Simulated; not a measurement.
# Hg2Nd2Rb2S6, PBE: a self-consistent calculation at fixed positions

Program: an electronic-structure code (development build), plane waves with its own PAW datasets. The cell is a known structure type with other elements put in, then strained and with its atoms displaced. It was generated, and needn't be a real material.

## Input

Lengths are in Å, energies in eV and positions fractional. Keys for the starting density, mixing and convergence are left out.

```yaml
crystal:
  lattice:
    - [4.132726, -0.012839, 0.119683]
    - [2.089806, -7.744583, -0.013993]
    - [-0.310223, -0.104811, -10.923273]
  atoms:
    - { symbol: Hg, position: [0.409605, 0.098176, 0.744334] }
    - { symbol: Hg, position: [0.456838, 0.959477, 0.244234] }
    - { symbol: Nd, position: [0.977475, 0.001751, 0.995632] }
    - { symbol: Nd, position: [0.962997, 0.021766, 0.486895] }
    - { symbol: Rb, position: [0.740579, 0.481905, 0.762516] }
    - { symbol: Rb, position: [0.235606, 0.47844, 0.257928] }
    - { symbol: S, position: [0.363294, 0.259648, 0.964464] }
    - { symbol: S, position: [0.569841, 0.752274, 0.442367] }
    - { symbol: S, position: [0.64835, 0.758153, 0.056243] }
    - { symbol: S, position: [0.316251, 0.292924, 0.5516] }
    - { symbol: S, position: [0.06098, 0.852152, 0.768925] }
    - { symbol: S, position: [0.938024, 0.123697, 0.252414] }
kpoints:
  mp_grid: { grid: [5, 3, 2], shift: [0.0, 0.5, 0.0] }
magnetization:
  spin_polarized: false
scf:
  occupations: { method: fermi_dirac }
  lower_state_search: "off"
hamiltonian:
  pseudopotentials: { kind: paw }
  xc: pbe
basis:
  ecutwfc: 420
```

## Result

- Free energy: -54246.0053 eV per cell, -4520.5004 eV per atom (its zero depends on the PAW datasets)
- Energy extrapolated to zero smearing: -54245.3382 eV per cell
- Valence electrons: 122
- k-points at the start of the run: 16
- Spin: not polarised

Electrons near each atom are the smooth valence density's integral over a sphere (radii in Å: Hg 1.40, Nd 1.40, Rb 1.40, S 1.32). The spheres may overlap, only waves up to 11 Å⁻¹ are summed, and the values aren't ionic charges.

| Atom | Electrons |
|---|---|
| Hg 1 | 18.53 |
| Hg 2 | 18.80 |
| Nd 3 | 11.50 |
| Nd 4 | 11.45 |
| Rb 5 | 7.45 |
| Rb 6 | 7.45 |
| S 7 | 5.24 |
| S 8 | 5.21 |
| S 9 | 5.25 |
| S 10 | 5.22 |
| S 11 | 5.20 |
| S 12 | 5.58 |

Long-wave Fourier components of the smooth valence density, as its integral over the cell times exp(-iG·r), in electrons:

| h k l | d, Å | Re | Im |
|---|---|---|---|
| 0 0 1 | 10.908 | 1.06 | -1.64 |
| 0 1 0 | 7.737 | 47.2 | -8.88 |
| 0 1 1 | 6.369 | 14.7 | -2.38 |
| 0 1 -1 | 6.254 | -11.6 | 6.61 |
| 0 0 2 | 5.454 | -20.1 | 2.15 |
| 0 1 2 | 4.499 | -5.37 | 3.99 |
| 0 1 -2 | 4.418 | -2.68 | 4.55 |
| 1 1 0 | 3.995 | -14.9 | -4.87 |
| 1 0 0 | 3.981 | -12.7 | -10.6 |
| 0 2 0 | 3.869 | 29.5 | -3.81 |
| 1 0 -1 | 3.815 | 1.04 | 0.31 |
| 1 1 -1 | 3.814 | 3.32 | 1.57 |
| 1 1 1 | 3.692 | -4.67 | 0.59 |
| 1 0 1 | 3.669 | -0.05 | 2.97 |

This state isn't known to be the ground state.
